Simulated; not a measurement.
# PbF6K2, a composed functional: a self-consistent calculation at fixed positions

Program: an electronic-structure code (development build), plane waves with its own PAW datasets. The cell is a known structure type with other elements put in, at an estimated volume. It was generated, and needn't be a real material.

## Input

Lengths are in Å, energies in eV and positions fractional. Keys for the starting density, mixing and convergence are left out.

```yaml
crystal:
  lattice:
    - [3.06876, 5.315246, 0.0]
    - [-3.06876, 5.315246, 0.0]
    - [0.0, 0.0, 4.78251]
  atoms:
    - { symbol: Pb, position: [0.0, 0.0, 0.0] }
    - { symbol: F, position: [0.3254, 0.8373, 0.2299] }
    - { symbol: F, position: [0.8373, 0.3254, 0.2299] }
    - { symbol: F, position: [0.8373, 0.8373, 0.2299] }
    - { symbol: F, position: [0.1627, 0.1627, 0.7701] }
    - { symbol: F, position: [0.1627, 0.6746, 0.7701] }
    - { symbol: F, position: [0.6746, 0.1627, 0.7701] }
    - { symbol: K, position: [0.3333, 0.3334, 0.2955] }
    - { symbol: K, position: [0.6667, 0.6666, 0.7045] }
kpoints:
  mp_grid: { grid: [2, 2, 3], shift: [0, 0, 0] }
magnetization:
  spin_polarized: false
scf:
  occupations: { method: gaussian, width: 0.0442 }
hamiltonian:
  pseudopotentials: { kind: paw }
  xc:
    exchange: pbe
    correlation: pbe
    exx: { coeff: 0.283, omega: 0.181 }
basis:
  ecutwfc: 420
```

## Result

The hybrid ran on the mesh above. Its free energy and density were then corrected to a 4×4×4 mesh, by adding the change that a PBE run showed between the two meshes.

- Free energy: -19841.6508 eV per cell, -2204.6279 eV per atom (its zero depends on the PAW datasets)
- Valence electrons: 74
- k-points at the start of the run: 6
- Spin: not polarised

Electrons near each atom are the smooth valence density's integral over a sphere (radii in Å: Pb 1.40, F 0.96, K 1.40). The spheres may overlap, only waves up to 11 Å⁻¹ are summed, and the values aren't ionic charges.

| Atom | Electrons |
|---|---|
| Pb 1 | 12.32 |
| F 2 | 6.74 |
| F 3 | 6.74 |
| F 4 | 6.74 |
| F 5 | 6.74 |
| F 6 | 6.74 |
| F 7 | 6.74 |
| K 8 | 7.78 |
| K 9 | 7.78 |

Long-wave Fourier components of the smooth valence density, as its integral over the cell times exp(-iG·r), in electrons:

| h k l | d, Å | Re | Im |
|---|---|---|---|
| 0 1 0 | 5.315 | 11.4 | 0.00 |
| 1 0 0 | 5.315 | 11.4 | 0.00 |
| 1 1 0 | 5.315 | 11.4 | 0.00 |
| 0 0 1 | 4.782 | 11.3 | 0.00 |
| 0 1 1 | 3.555 | 11.1 | 0.00 |
| 0 1 -1 | 3.555 | 10.9 | 0.00 |
| 1 0 1 | 3.555 | 11.1 | 0.00 |
| 1 0 -1 | 3.555 | 10.9 | 0.00 |
| 1 1 1 | 3.555 | 10.9 | 0.00 |
| 1 1 -1 | 3.555 | 11.1 | 0.00 |
| 1 2 0 | 3.069 | 6.67 | 0.00 |
| 1 -1 0 | 3.069 | 6.67 | 0.00 |
| 2 1 0 | 3.069 | 6.67 | 0.00 |
| 0 2 0 | 2.658 | -13.4 | 0.00 |

This state isn't known to be the ground state.
